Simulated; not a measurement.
# Sr2Ir4, r2SCAN: a self-consistent calculation at fixed positions

Program: an electronic-structure code (development build), plane waves with its own PAW datasets. The cell matches entry 1523825 of the Crystallography Open Database, at 1.036 times its volume per atom.

## Input

Lengths are in Å, energies in eV and positions fractional. Keys for the starting density, mixing and convergence are left out.

```yaml
crystal:
  lattice:
    - [0.0, 3.97095684, 3.97095684]
    - [3.97095684, 0.0, 3.97095684]
    - [3.97095684, 3.97095684, 0.0]
  atoms:
    - { symbol: Sr, position: [0.0, 0.0, 0.0] }
    - { symbol: Sr, position: [0.25, 0.25, 0.25] }
    - { symbol: Ir, position: [0.625, 0.625, 0.625] }
    - { symbol: Ir, position: [0.125, 0.625, 0.625] }
    - { symbol: Ir, position: [0.625, 0.625, 0.125] }
    - { symbol: Ir, position: [0.625, 0.125, 0.625] }
kpoints:
  mp_grid: { grid: [4, 4, 4], shift: [0.0, 0.0, 0.0] }
magnetization:
  spin_polarized: false
scf:
  occupations: { method: fermi_dirac }
  lower_state_search: "off"
hamiltonian:
  pseudopotentials: { kind: paw }
  xc: r2scan
basis:
  ecutwfc: 500
```

## Result

- Free energy: -54906.6490 eV per cell, -9151.1082 eV per atom (its zero depends on the PAW datasets)
- Energy extrapolated to zero smearing: -54906.5552 eV per cell
- Valence electrons: 88
- k-points at the start of the run: 8
- Spin: not polarised

Electrons near each atom are the smooth valence density's integral over a sphere (radii in Å: Sr 1.40, Ir 1.40). The spheres may overlap, only waves up to 11 Å⁻¹ are summed, and the values aren't ionic charges.

| Atom | Electrons |
|---|---|
| Sr 1 | 8.12 |
| Sr 2 | 8.12 |
| Ir 3 | 15.85 |
| Ir 4 | 15.85 |
| Ir 5 | 15.85 |
| Ir 6 | 15.85 |

Long-wave Fourier components of the smooth valence density, as its integral over the cell times exp(-iG·r), in electrons:

| h k l | d, Å | Re | Im |
|---|---|---|---|
| 0 0 1 | 4.585 | -12.1 | 12.1 |
| 0 1 0 | 4.585 | -12.1 | 12.1 |
| 1 0 0 | 4.585 | -12.1 | 12.1 |
| 1 1 1 | 4.585 | -12.1 | -12.1 |
| 0 1 -1 | 2.808 | 8.28 | 0.00 |
| 1 0 -1 | 2.808 | 8.28 | 0.00 |
| 1 1 2 | 2.808 | 8.28 | 0.00 |
| 1 2 1 | 2.808 | 8.28 | 0.00 |
| 1 -1 0 | 2.808 | 8.28 | 0.00 |
| 2 1 1 | 2.808 | 8.28 | 0.00 |
| 0 1 2 | 2.395 | 14.2 | 14.2 |
| 0 2 1 | 2.395 | 14.2 | 14.2 |
| 1 0 2 | 2.395 | 14.2 | 14.2 |
| 1 2 2 | 2.395 | 14.2 | -14.2 |

This state isn't known to be the ground state.
